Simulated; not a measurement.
# Sr4Li4Sb5F6Na, r2SCAN: a self-consistent calculation at fixed positions

Program: an electronic-structure code (development build), plane waves with its own PAW datasets. The cell is a stack of two films. It was generated, and needn't be a real material.

## Input

Lengths are in Å, energies in eV and positions fractional. Keys for the starting density, mixing and convergence are left out.

```yaml
crystal:
  lattice:
    - [5.374367, 0.000465, -0.021494]
    - [0.000711, 8.49558, -0.132798]
    - [-0.047844, -0.193143, 11.715083]
  atoms:
    - { symbol: Sr, position: [0.230566, 0.988186, 0.346521] }
    - { symbol: Sr, position: [0.715281, 0.469555, 0.020715] }
    - { symbol: Sr, position: [0.219049, 0.48951, 0.282212] }
    - { symbol: Sr, position: [0.741191, 0.955827, 0.619415] }
    - { symbol: Li, position: [0.703429, 0.304547, 0.439322] }
    - { symbol: Li, position: [0.223064, 0.138535, 0.122461] }
    - { symbol: Li, position: [0.67915, 0.819222, 0.193157] }
    - { symbol: Li, position: [0.221997, 0.635528, 0.536207] }
    - { symbol: Sb, position: [0.211587, 0.23549, 0.533822] }
    - { symbol: Sb, position: [0.701083, 0.189417, 0.222915] }
    - { symbol: Sb, position: [0.223951, 0.747617, 0.091388] }
    - { symbol: Sb, position: [0.720848, 0.697712, 0.424188] }
    - { symbol: Sb, position: [0.175804, 0.20104, 0.738996] }
    - { symbol: F, position: [0.86226, 0.718317, 0.888645] }
    - { symbol: F, position: [0.143817, 0.42038, 0.740342] }
    - { symbol: F, position: [0.945443, 0.18988, 0.870754] }
    - { symbol: F, position: [0.16226, 0.986417, 0.745762] }
    - { symbol: F, position: [0.387193, 0.19236, 0.869506] }
    - { symbol: F, position: [0.434809, 0.704349, 0.902726] }
    - { symbol: Na, position: [0.15462, 0.700063, 0.747611] }
kpoints:
  mp_grid: { grid: [4, 2, 2], shift: [0.5, 0.5, 0.5] }
magnetization:
  spin_polarized: false
scf:
  occupations: { method: methfessel_paxton, width: 0.0588 }
  lower_state_search: "off"
hamiltonian:
  pseudopotentials: { kind: paw }
  xc: r2scan
basis:
  ecutwfc: 500
```

## Result

- Free energy: -53892.1393 eV per cell, -2694.6070 eV per atom (its zero depends on the PAW datasets)
- Energy extrapolated to zero smearing: -53892.1409 eV per cell
- Valence electrons: 178
- k-points at the start of the run: 8
- Spin: not polarised

Electrons near each atom are the smooth valence density's integral over a sphere (radii in Å: Sr 1.40, Li 1.40, Sb 1.40, F 0.96, Na 1.40). The spheres may overlap, only waves up to 11 Å⁻¹ are summed, and the values aren't ionic charges.

| Atom | Electrons |
|---|---|
| Sr 1 | 8.05 |
| Sr 2 | 7.89 |
| Sr 3 | 8.00 |
| Sr 4 | 7.97 |
| Li 5 | 2.55 |
| Li 6 | 2.42 |
| Li 7 | 2.53 |
| Li 8 | 2.42 |
| Sb 9 | 13.37 |
| Sb 10 | 13.17 |
| Sb 11 | 12.99 |
| Sb 12 | 13.13 |
| Sb 13 | 14.15 |
| F 14 | 6.66 |
| F 15 | 6.81 |
| F 16 | 6.73 |
| F 17 | 6.84 |
| F 18 | 6.76 |
| F 19 | 6.64 |
| Na 20 | 8.28 |

Long-wave Fourier components of the smooth valence density, as its integral over the cell times exp(-iG·r), in electrons:

| h k l | d, Å | Re | Im |
|---|---|---|---|
| 0 0 1 | 11.710 | -0.55 | 12.8 |
| 0 1 0 | 8.492 | 5.76 | -5.81 |
| 0 1 -1 | 6.982 | -18.4 | 3.64 |
| 0 1 1 | 6.772 | 1.10 | 16.8 |
| 0 0 2 | 5.855 | -18.2 | 9.75 |
| 1 0 0 | 5.374 | 15.2 | -27.8 |
| 1 0 -1 | 4.899 | -28.6 | -19.6 |
| 0 1 -2 | 4.894 | -7.08 | 25.3 |
| 1 0 1 | 4.870 | 22.1 | 21.0 |
| 0 1 2 | 4.750 | -18.9 | 12.5 |
| 1 -1 0 | 4.541 | 12.0 | 1.31 |
| 1 1 0 | 4.541 | -9.09 | -8.07 |
| 1 1 -1 | 4.269 | 20.3 | 17.5 |
| 1 -1 1 | 4.249 | -30.7 | 14.4 |

This state isn't known to be the ground state.
